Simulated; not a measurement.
# Cs2NiCl4, HSE06: a self-consistent calculation at fixed positions

Program: an electronic-structure code (development build), plane waves with its own PAW datasets. The cell is a known structure type with other elements put in, at an estimated volume. It was generated, and needn't be a real material.

## Input

Lengths are in Å, energies in eV and positions fractional. Keys for the starting density, mixing and convergence are left out.

```yaml
crystal:
  lattice:
    - [7.489571, 0.0, 0.0]
    - [0.0, 7.489571, 0.0]
    - [0.0, 0.0, 4.725748]
  atoms:
    - { symbol: Cs, position: [0.0, 0.5, 0.5] }
    - { symbol: Cs, position: [0.5, 0.0, 0.5] }
    - { symbol: Ni, position: [0.0, 0.0, 0.0] }
    - { symbol: Cl, position: [0.221, 0.221, 0.0] }
    - { symbol: Cl, position: [0.779, 0.221, 0.0] }
    - { symbol: Cl, position: [0.779, 0.779, 0.0] }
    - { symbol: Cl, position: [0.221, 0.779, 0.0] }
kpoints:
  mp_grid: { grid: [1, 1, 2], shift: [0, 0, 0] }
magnetization:
  spin_polarized: false
scf:
  occupations: { method: gaussian, width: 0.0163 }
hamiltonian:
  pseudopotentials: { kind: paw }
  xc: hse06
basis:
  ecutwfc: 420
```

## Result

The hybrid ran on the mesh above. Its free energy and density were then corrected to a 3×3×4 mesh, by adding the change that a PBE run showed between the two meshes.

- Free energy: -21520.4667 eV per cell, -3074.3524 eV per atom (its zero depends on the PAW datasets)
- Valence electrons: 64
- k-points at the start of the run: 2
- Spin: not polarised

Electrons near each atom are the smooth valence density's integral over a sphere (radii in Å: Cs 1.40, Ni 1.38, Cl 1.28). The spheres may overlap, only waves up to 11 Å⁻¹ are summed, and the values aren't ionic charges.

| Atom | Electrons |
|---|---|
| Cs 1 | 6.68 |
| Cs 2 | 6.68 |
| Ni 3 | 17.32 |
| Cl 4 | 6.22 |
| Cl 5 | 6.22 |
| Cl 6 | 6.22 |
| Cl 7 | 6.22 |

Long-wave Fourier components of the smooth valence density, as its integral over the cell times exp(-iG·r), in electrons:

| h k l | d, Å | Re | Im |
|---|---|---|---|
| 0 1 0 | 7.490 | 21.6 | 0.00 |
| 1 0 0 | 7.490 | 21.6 | 0.00 |
| 1 1 0 | 5.296 | 4.68 | 0.00 |
| 1 -1 0 | 5.296 | 4.68 | 0.00 |
| 0 0 1 | 4.726 | 26.4 | 0.00 |
| 0 1 1 | 3.997 | 18.5 | 0.00 |
| 0 1 -1 | 3.997 | 18.5 | 0.00 |
| 1 0 1 | 3.997 | 18.5 | 0.00 |
| 1 0 -1 | 3.997 | 18.5 | 0.00 |
| 0 2 0 | 3.745 | 6.25 | 0.00 |
| 2 0 0 | 3.745 | 6.25 | 0.00 |
| 1 1 1 | 3.526 | 22.9 | 0.00 |
| 1 1 -1 | 3.526 | 22.9 | 0.00 |
| 1 -1 1 | 3.526 | 22.9 | 0.00 |

This state isn't known to be the ground state.
